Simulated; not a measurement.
# Ag6P2O8, a composed functional: a self-consistent calculation at fixed positions

Program: an electronic-structure code (development build), plane waves with its own PAW datasets. The cell is strained, with displaced atoms. It was generated, and needn't be a real material.

## Input

Lengths are in Å, energies in eV and positions fractional. Keys for the starting density, mixing and convergence are left out.

```yaml
crystal:
  lattice:
    - [5.903137, -0.028663, -0.00741]
    - [-0.028663, 6.141759, 0.0409]
    - [-0.00741, 0.0409, 5.930127]
  atoms:
    - { symbol: Ag, position: [0.243729, 0.015274, 0.504305] }
    - { symbol: Ag, position: [0.514831, 0.245483, 0.996654] }
    - { symbol: Ag, position: [0.746059, 0.007533, 0.494455] }
    - { symbol: Ag, position: [0.49319, 0.735587, 0.988466] }
    - { symbol: Ag, position: [0.00815, 0.508406, 0.244937] }
    - { symbol: Ag, position: [0.999277, 0.50761, 0.757501] }
    - { symbol: P, position: [0.992224, 0.009353, 0.999043] }
    - { symbol: P, position: [0.491851, 0.484718, 0.501998] }
    - { symbol: O, position: [0.145843, 0.144129, 0.143147] }
    - { symbol: O, position: [0.651342, 0.353267, 0.362967] }
    - { symbol: O, position: [0.844378, 0.860479, 0.167487] }
    - { symbol: O, position: [0.358948, 0.654578, 0.352347] }
    - { symbol: O, position: [0.151833, 0.852034, 0.864176] }
    - { symbol: O, position: [0.650299, 0.643536, 0.652682] }
    - { symbol: O, position: [0.849681, 0.142338, 0.85796] }
    - { symbol: O, position: [0.342088, 0.33741, 0.64899] }
kpoints:
  mp_grid: { grid: [3, 3, 3], shift: [0.0, 0.0, 0.0] }
magnetization:
  spin_polarized: false
scf:
  occupations: { method: fermi_dirac }
  lower_state_search: "off"
hamiltonian:
  pseudopotentials: { kind: paw }
  xc: { exchange: b88, correlation: lda }
basis:
  ecutwfc: 420
```

## Result

- Free energy: -52129.2880 eV per cell, -3258.0805 eV per atom (its zero depends on the PAW datasets)
- Energy extrapolated to zero smearing: -52129.2810 eV per cell
- Valence electrons: 172
- k-points at the start of the run: 14
- Spin: not polarised

Electrons near each atom are the smooth valence density's integral over a sphere (radii in Å: Ag 1.40, P 1.39, O 0.95). The spheres may overlap, only waves up to 11 Å⁻¹ are summed, and the values aren't ionic charges.

| Atom | Electrons |
|---|---|
| Ag 1 | 17.95 |
| Ag 2 | 17.95 |
| Ag 3 | 17.97 |
| Ag 4 | 17.98 |
| Ag 5 | 17.91 |
| Ag 6 | 17.93 |
| P 7 | 10.10 |
| P 8 | 9.50 |
| O 9 | 5.95 |
| O 10 | 5.95 |
| O 11 | 5.85 |
| O 12 | 5.86 |
| O 13 | 5.87 |
| O 14 | 5.83 |
| O 15 | 6.03 |
| O 16 | 5.92 |

Long-wave Fourier components of the smooth valence density, as its integral over the cell times exp(-iG·r), in electrons:

| h k l | d, Å | Re | Im |
|---|---|---|---|
| 0 1 0 | 6.141 | -0.11 | -1.48 |
| 0 0 1 | 5.930 | 1.23 | 1.16 |
| 1 0 0 | 5.903 | 0.24 | 0.31 |
| 0 1 1 | 4.295 | -12.0 | 1.44 |
| 1 -1 0 | 4.276 | -10.4 | -0.27 |
| 0 1 -1 | 4.237 | -12.2 | 3.15 |
| 1 1 0 | 4.236 | -8.06 | 1.86 |
| 1 0 -1 | 4.189 | -9.81 | 1.84 |
| 1 0 1 | 4.178 | -8.63 | -1.42 |
| 1 -1 -1 | 3.487 | -4.82 | 0.72 |
| 1 1 1 | 3.459 | 5.41 | -0.89 |
| 1 -1 1 | 3.450 | -1.65 | 0.87 |
| 1 1 -1 | 3.434 | 0.34 | 0.38 |
| 0 2 0 | 3.071 | 18.7 | -9.51 |

This state isn't known to be the ground state.
